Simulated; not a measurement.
# B2Ho, a composed functional: a self-consistent calculation at fixed positions

Program: an electronic-structure code (development build), plane waves with its own PAW datasets. The cell is strained, with displaced atoms. It was generated, and needn't be a real material.

## Input

Lengths are in Å, energies in eV and positions fractional. Keys for the starting density, mixing and convergence are left out.

```yaml
crystal:
  lattice:
    - [3.297693, -0.011573, -0.008593]
    - [-1.658869, 2.851072, 0.001005]
    - [-0.009986, -0.004417, 3.811531]
  atoms:
    - { symbol: B, position: [0.34521, 0.662217, 0.52127] }
    - { symbol: B, position: [0.681444, 0.330378, 0.478424] }
    - { symbol: Ho, position: [0.994198, 0.998547, 0.003882] }
kpoints:
  mp_grid: { grid: [6, 6, 5], shift: [0.0, 0.5, 0.0] }
magnetization:
  spin_polarized: false
scf:
  occupations: { method: fermi_dirac }
  lower_state_search: "off"
hamiltonian:
  pseudopotentials: { kind: paw }
  xc: { exchange: pbe, correlation: lda }
basis:
  ecutwfc: 420
```

## Result

- Free energy: -11715.2347 eV per cell, -3905.0782 eV per atom (its zero depends on the PAW datasets)
- Energy extrapolated to zero smearing: -11714.9491 eV per cell
- Valence electrons: 27
- k-points at the start of the run: 90
- Spin: not polarised

Electrons near each atom are the smooth valence density's integral over a sphere (radii in Å: B 1.15, Ho 1.40). The spheres may overlap, only waves up to 11 Å⁻¹ are summed, and the values aren't ionic charges.

| Atom | Electrons |
|---|---|
| B 1 | 2.98 |
| B 2 | 2.98 |
| Ho 3 | 19.20 |

Long-wave Fourier components of the smooth valence density, as the integral over the cell of the density times exp(-iG·r), in electrons:

| h k l | d, Å | Re | Im |
|---|---|---|---|
| 0 0 1 | 3.812 | 11.8 | -0.39 |
| 1 -1 0 | 2.862 | 11.8 | 0.52 |
| 0 1 0 | 2.845 | 11.7 | 0.09 |
| 1 0 0 | 2.845 | 11.8 | 0.60 |
| 1 -1 -1 | 2.292 | 11.9 | 0.44 |
| 1 0 -1 | 2.286 | 11.4 | 0.60 |
| 1 -1 1 | 2.285 | 11.5 | -0.04 |
| 0 1 -1 | 2.283 | 11.9 | 0.39 |
| 0 1 1 | 2.277 | 11.4 | -0.15 |
| 1 0 1 | 2.273 | 11.8 | 0.04 |
| 0 0 2 | 1.906 | 9.47 | -0.42 |
| 1 -2 0 | 1.649 | 7.36 | 0.09 |
| 2 -1 0 | 1.649 | 7.33 | 0.40 |
| 1 1 0 | 1.639 | 7.25 | 0.30 |

This state isn't known to be the ground state. Spin polarisation was switched off, and a magnetic state may lie much lower.
